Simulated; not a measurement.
# Yb4Ni3Sn4, PBE: a self-consistent calculation at fixed positions

Program: an electronic-structure code (development build), plane waves with its own PAW datasets. The cell is a crystal's, with a point defect. It was generated, and needn't be a real material.

## Input

Lengths are in Å, energies in eV and positions fractional. Keys for the starting density, mixing and convergence are left out.

```yaml
crystal:
  lattice:
    - [7.21914, -0.022367, -0.00467]
    - [-0.014159, 4.48122, 0.005981]
    - [-0.005108, 0.010334, 7.723753]
  atoms:
    - { symbol: Yb, position: [0.997831, 0.22852, 0.711578] }
    - { symbol: Yb, position: [0.499615, 0.745556, 0.201417] }
    - { symbol: Yb, position: [0.502018, 0.251705, 0.801638] }
    - { symbol: Yb, position: [0.995122, 0.741064, 0.296821] }
    - { symbol: Ni, position: [0.310644, 0.759315, 0.593799] }
    - { symbol: Ni, position: [0.704395, 0.252216, 0.410058] }
    - { symbol: Ni, position: [0.817042, 0.768237, 0.913549] }
    - { symbol: Sn, position: [0.299122, 0.263223, 0.415242] }
    - { symbol: Sn, position: [0.211174, 0.739573, 0.913652] }
    - { symbol: Sn, position: [0.797154, 0.237459, 0.089228] }
    - { symbol: Sn, position: [0.68717, 0.752312, 0.586069] }
kpoints:
  mp_grid: { grid: [3, 4, 3], shift: [0.0, 0.5, 0.5] }
magnetization:
  spin_polarized: false
scf:
  occupations: { method: fermi_dirac }
  lower_state_search: "off"
hamiltonian:
  pseudopotentials: { kind: paw }
  xc: pbe
basis:
  ecutwfc: 420
```

## Result

- Free energy: -96801.6123 eV per cell, -8800.1466 eV per atom (its zero depends on the PAW datasets)
- Energy extrapolated to zero smearing: -96801.3155 eV per cell
- Valence electrons: 206
- k-points at the start of the run: 18
- Spin: not polarised

Electrons near each atom are the smooth valence density's integral over a sphere (radii in Å: Yb 1.40, Ni 1.38, Sn 1.40). The spheres may overlap, only waves up to 11 Å⁻¹ are summed, and the values aren't ionic charges.

| Atom | Electrons |
|---|---|
| Yb 1 | 22.03 |
| Yb 2 | 22.06 |
| Yb 3 | 22.06 |
| Yb 4 | 22.03 |
| Ni 5 | 17.59 |
| Ni 6 | 17.57 |
| Ni 7 | 17.56 |
| Sn 8 | 12.37 |
| Sn 9 | 12.37 |
| Sn 10 | 12.47 |
| Sn 11 | 12.45 |

Long-wave Fourier components of the smooth valence density, as its integral over the cell times exp(-iG·r), in electrons:

| h k l | d, Å | Re | Im |
|---|---|---|---|
| 0 0 1 | 7.724 | -12.3 | 9.33 |
| 1 0 0 | 7.219 | -6.15 | 16.8 |
| 1 0 -1 | 5.277 | -6.84 | 9.92 |
| 1 0 1 | 5.271 | 12.7 | 14.2 |
| 0 1 0 | 4.481 | 2.71 | 15.8 |
| 0 1 1 | 3.881 | 27.7 | 16.9 |
| 0 1 -1 | 3.872 | -25.5 | 6.87 |
| 0 0 2 | 3.862 | -24.7 | 15.1 |
| 1 -1 0 | 3.818 | -12.3 | -0.74 |
| 1 1 0 | 3.797 | 18.0 | 6.40 |
| 2 0 0 | 3.610 | 8.74 | 14.1 |
| 1 -1 -1 | 3.427 | 8.27 | -11.8 |
| 1 -1 1 | 3.419 | 1.87 | 5.37 |
| 1 1 1 | 3.409 | -0.92 | 5.12 |

This state isn't known to be the ground state.
